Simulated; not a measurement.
# Ni2F6, PBE +U: a self-consistent calculation at fixed positions

Program: an electronic-structure code (development build), plane waves with its own PAW datasets. The cell is a known structure type with other elements put in, then strained and with its atoms displaced. It was generated, and needn't be a real material.

## Input

Lengths are in Å, energies in eV and positions fractional. Keys for the starting density, mixing and convergence are left out.

```yaml
crystal:
  lattice:
    - [4.6622, -0.011664, -0.025948]
    - [-2.341201, 4.140128, 0.016394]
    - [-2.356301, 1.38725, 3.836626]
  atoms:
    - { symbol: Ni, position: [0.980519, 0.988946, 0.009038], spin: 2, spin_axis: [-0.00017, 0.33978, 0.9405] }
    - { symbol: Ni, position: [0.530912, 0.485285, 0.524393], spin: 2, spin_axis: [0.75486, -0.22318, -0.61674] }
    - { symbol: F, position: [0.632233, 0.765955, 0.685139] }
    - { symbol: F, position: [0.216233, 0.187994, 0.717764] }
    - { symbol: F, position: [0.840439, 0.300837, 0.741385] }
    - { symbol: F, position: [0.356029, 0.269648, 0.256271] }
    - { symbol: F, position: [0.735265, 0.771572, 0.258928] }
    - { symbol: F, position: [0.179257, 0.77935, 0.173563] }
kpoints:
  mp_grid: { grid: [5, 5, 5], shift: [0.0, 0.5, 0.5] }
magnetization:
  noncollinear: true
  spin_orbit: false
scf:
  occupations: { method: fermi_dirac }
hamiltonian:
  pseudopotentials: { kind: paw }
  xc: pbe
  hubbard:
    projectors: all-electron-ortho-atomic
    sites: [{ species: Ni, l: d, u_eff: 6.87 }]
basis:
  ecutwfc: 420
```

## Result

- Free energy: -16509.6285 eV per cell, -2063.7036 eV per atom (its zero depends on the PAW datasets)
- Energy extrapolated to zero smearing: -16509.6284 eV per cell
- Valence electrons: 78
- k-points at the start of the run: 125
- Spin: spinor wavefunctions
- Total spin moment of the cell: about (0.0, 0.0, 0.0) μB

Electrons near each atom are the smooth valence density's integral over a sphere (radii in Å: Ni 1.38, F 0.96). The spheres may overlap, only waves up to 11 Å⁻¹ are summed, and the values aren't ionic charges. The spin moments are the program's own, under a smooth weight round each atom that overlaps its neighbours', so an atom can show some of a neighbour's spin and they needn't add up to the total.

| Atom | Electrons | Spin moment (x, y, z), μB |
|---|---|---|
| Ni 1 | 23.30 | -0.31, 0.24, 0.67 |
| Ni 2 | 21.84 | 0.31, -0.24, -0.66 |
| F 3 | 6.91 | 0.00, 0.00, 0.00 |
| F 4 | 6.88 | -0.01, 0.01, 0.01 |
| F 5 | 7.12 | 0.04, -0.03, -0.08 |
| F 6 | 6.89 | -0.01, 0.01, 0.02 |
| F 7 | 7.07 | 0.00, 0.00, 0.00 |
| F 8 | 7.48 | -0.06, 0.04, 0.12 |

Eigenvalues of the Hubbard occupation matrices (spin and orbital together):

- Ni 1 3d: 0.20 0.41 0.43 0.98 0.99 0.99 0.99 0.99 1.00 1.00
- Ni 2 3d: 0.23 0.39 0.40 0.98 0.99 0.99 0.99 1.00 1.00 1.00

Long-wave Fourier components of the smooth valence density, as its integral over the cell times exp(-iG·r), in electrons:

| h k l | d, Å | Re | Im |
|---|---|---|---|
| 0 1 0 | 3.887 | 2.21 | 0.25 |
| 1 -1 -1 | 3.848 | 4.25 | 3.33 |
| 0 0 1 | 3.822 | -1.57 | 1.49 |
| 1 0 0 | 3.810 | -1.07 | 4.03 |
| 0 1 1 | 3.356 | 38.1 | 0.80 |
| 1 0 -1 | 3.323 | 36.5 | -4.03 |
| 1 -1 0 | 3.302 | 36.8 | -3.54 |
| 1 -2 -1 | 2.378 | 13.2 | -5.80 |
| 1 1 0 | 2.367 | 15.1 | -3.29 |
| 1 -1 -2 | 2.356 | 14.9 | 2.06 |
| 0 1 -1 | 2.354 | 14.3 | 5.85 |
| 2 -1 -1 | 2.331 | 10.2 | -1.03 |
| 1 0 1 | 2.330 | 19.1 | -3.82 |
| 0 2 1 | 2.035 | 3.95 | 2.71 |

This state isn't known to be the ground state.
